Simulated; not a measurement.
# I6Cs2Pt, r2SCAN: a self-consistent calculation at fixed positions

Program: an electronic-structure code (development build), plane waves with its own PAW datasets. The cell is strained, with displaced atoms. It was generated, and needn't be a real material.

## Input

Lengths are in Å, energies in eV and positions fractional. Keys for the starting density, mixing and convergence are left out.

```yaml
crystal:
  lattice:
    - [0.146119, 5.388358, 5.74833]
    - [5.831842, 0.069418, 5.825031]
    - [5.655687, 5.288905, 0.245572]
  atoms:
    - { symbol: I, position: [0.765758, 0.227665, 0.243527] }
    - { symbol: I, position: [0.238109, 0.770507, 0.227987] }
    - { symbol: I, position: [0.227948, 0.772707, 0.760205] }
    - { symbol: I, position: [0.757884, 0.241986, 0.772535] }
    - { symbol: I, position: [0.230107, 0.228119, 0.760706] }
    - { symbol: I, position: [0.767005, 0.763237, 0.234543] }
    - { symbol: Cs, position: [0.236957, 0.257932, 0.255654] }
    - { symbol: Cs, position: [0.744979, 0.748825, 0.753618] }
    - { symbol: Pt, position: [0.002888, 0.003351, 0.989747] }
kpoints:
  mp_grid: { grid: [3, 3, 3], shift: [0.5, 0.0, 0.5] }
magnetization:
  spin_polarized: false
scf:
  occupations: { method: fermi_dirac }
  lower_state_search: "off"
hamiltonian:
  pseudopotentials: { kind: paw }
  xc: r2scan
basis:
  ecutwfc: 500
```

## Result

- Free energy: -69084.5445 eV per cell, -7676.0605 eV per atom (its zero depends on the PAW datasets)
- Energy extrapolated to zero smearing: -69084.5410 eV per cell
- Valence electrons: 138
- k-points at the start of the run: 14
- Spin: not polarised

Electrons near each atom are the smooth valence density's integral over a sphere (radii in Å: I 1.40, Cs 1.40, Pt 1.40). The spheres may overlap, only waves up to 11 Å⁻¹ are summed, and the values aren't ionic charges.

| Atom | Electrons |
|---|---|
| I 1 | 15.11 |
| I 2 | 15.20 |
| I 3 | 15.14 |
| I 4 | 15.24 |
| I 5 | 15.17 |
| I 6 | 15.12 |
| Cs 7 | 6.69 |
| Cs 8 | 6.69 |
| Pt 9 | 17.28 |

Long-wave Fourier components of the smooth valence density, as the integral over the cell of the density times exp(-iG·r), in electrons:

| h k l | d, Å | Re | Im |
|---|---|---|---|
| 1 1 1 | 6.564 | 26.1 | 0.54 |
| 0 1 0 | 6.452 | 25.7 | -0.34 |
| 1 0 0 | 6.355 | 25.0 | -0.12 |
| 0 0 1 | 6.199 | 23.7 | 0.99 |
| 0 1 1 | 5.664 | 31.9 | 1.71 |
| 1 1 0 | 5.655 | 32.1 | -2.31 |
| 1 0 1 | 5.302 | 31.4 | 0.96 |
| 1 2 1 | 4.121 | -0.92 | -3.83 |
| 2 1 1 | 3.929 | -1.38 | 0.26 |
| 1 0 -1 | 3.892 | -1.89 | -0.59 |
| 1 -1 0 | 3.884 | -1.52 | -1.46 |
| 1 1 2 | 3.858 | -1.83 | 3.39 |
| 0 1 -1 | 3.809 | -1.77 | -0.19 |
| 2 2 1 | 3.472 | 8.03 | -0.95 |

This state isn't known to be the ground state.
